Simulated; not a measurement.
# CuAg2O2, LDA with spin-orbit coupling: a self-consistent calculation at fixed positions

Program: an electronic-structure code (development build), plane waves with its own PAW datasets. The cell is a known structure type with other elements put in, at an estimated volume. It was generated, and needn't be a real material.

## Input

Lengths are in Å, energies in eV and positions fractional. Keys for the starting density, mixing and convergence are left out.

```yaml
crystal:
  lattice:
    - [2.993809, 0.0, 0.0]
    - [-1.496905, 2.592717, 0.0]
    - [-1.496905, 0.864239, 8.214778]
  atoms:
    - { symbol: Cu, position: [0.0, 0.0, 0.0], spin: 1, spin_axis: [-0.17832, 0.10295, 0.97857] }
    - { symbol: Ag, position: [0.21395, 0.78605, 0.64185] }
    - { symbol: Ag, position: [0.78605, 0.21395, 0.35815] }
    - { symbol: O, position: [0.37589, 0.62411, 0.12767] }
    - { symbol: O, position: [0.62411, 0.37589, 0.87233] }
kpoints:
  mp_grid: { grid: [7, 7, 3], shift: [0.0, 0.0, 0.5] }
magnetization:
  noncollinear: true
  spin_orbit: true
scf:
  occupations: { method: methfessel_paxton, width: 0.2424 }
hamiltonian:
  pseudopotentials: { kind: paw_fr }
  xc: lda
basis:
  ecutwfc: 420
```

## Result

- Free energy: -22583.1989 eV per cell, -4516.6398 eV per atom (its zero depends on the PAW datasets)
- Energy extrapolated to zero smearing: -22583.1981 eV per cell
- Valence electrons: 69
- k-points at the start of the run: 74
- Spin: spinor wavefunctions
- Total spin moment of the cell: about (-0.2, 0.1, 1.1) μB

Electrons near each atom are the smooth valence density's integral over a sphere (radii in Å: Cu 1.40, Ag 1.40, O 0.95). The spheres may overlap, only waves up to 11 Å⁻¹ are summed, and the values aren't ionic charges. The spin moments are the program's own, under a smooth weight round each atom that overlaps its neighbours', so an atom can show some of a neighbour's spin and they needn't add up to the total.

| Atom | Electrons | Spin moment (x, y, z), μB |
|---|---|---|
| Cu 1 | 19.10 | -0.10, 0.06, 0.53 |
| Ag 2 | 17.91 | 0.00, 0.00, 0.02 |
| Ag 3 | 17.91 | 0.00, 0.00, 0.02 |
| O 4 | 5.51 | -0.05, 0.03, 0.29 |
| O 5 | 5.51 | -0.05, 0.03, 0.29 |

Long-wave Fourier components of the smooth valence density, as its integral over the cell times exp(-iG·r), in electrons:

| h k l | d, Å | Re | Im |
|---|---|---|---|
| 0 0 1 | 8.215 | 3.75 | 0.00 |
| 0 0 2 | 4.107 | 9.57 | 0.00 |
| 0 0 3 | 2.738 | 28.6 | 0.00 |
| 0 1 0 | 2.579 | 12.8 | 0.00 |
| 1 -1 -1 | 2.579 | 12.8 | 0.00 |
| 1 0 0 | 2.579 | 12.8 | 0.00 |
| 0 1 1 | 2.537 | -6.36 | 0.00 |
| 1 -1 0 | 2.537 | -6.36 | 0.00 |
| 1 0 -1 | 2.537 | -6.36 | 0.00 |
| 0 1 -1 | 2.390 | 18.2 | 0.00 |
| 1 -1 -2 | 2.390 | 18.2 | 0.00 |
| 1 0 1 | 2.390 | 18.2 | 0.00 |
| 0 1 2 | 2.295 | 35.5 | 0.00 |
| 1 -1 1 | 2.295 | 35.5 | 0.00 |

This state isn't known to be the ground state.
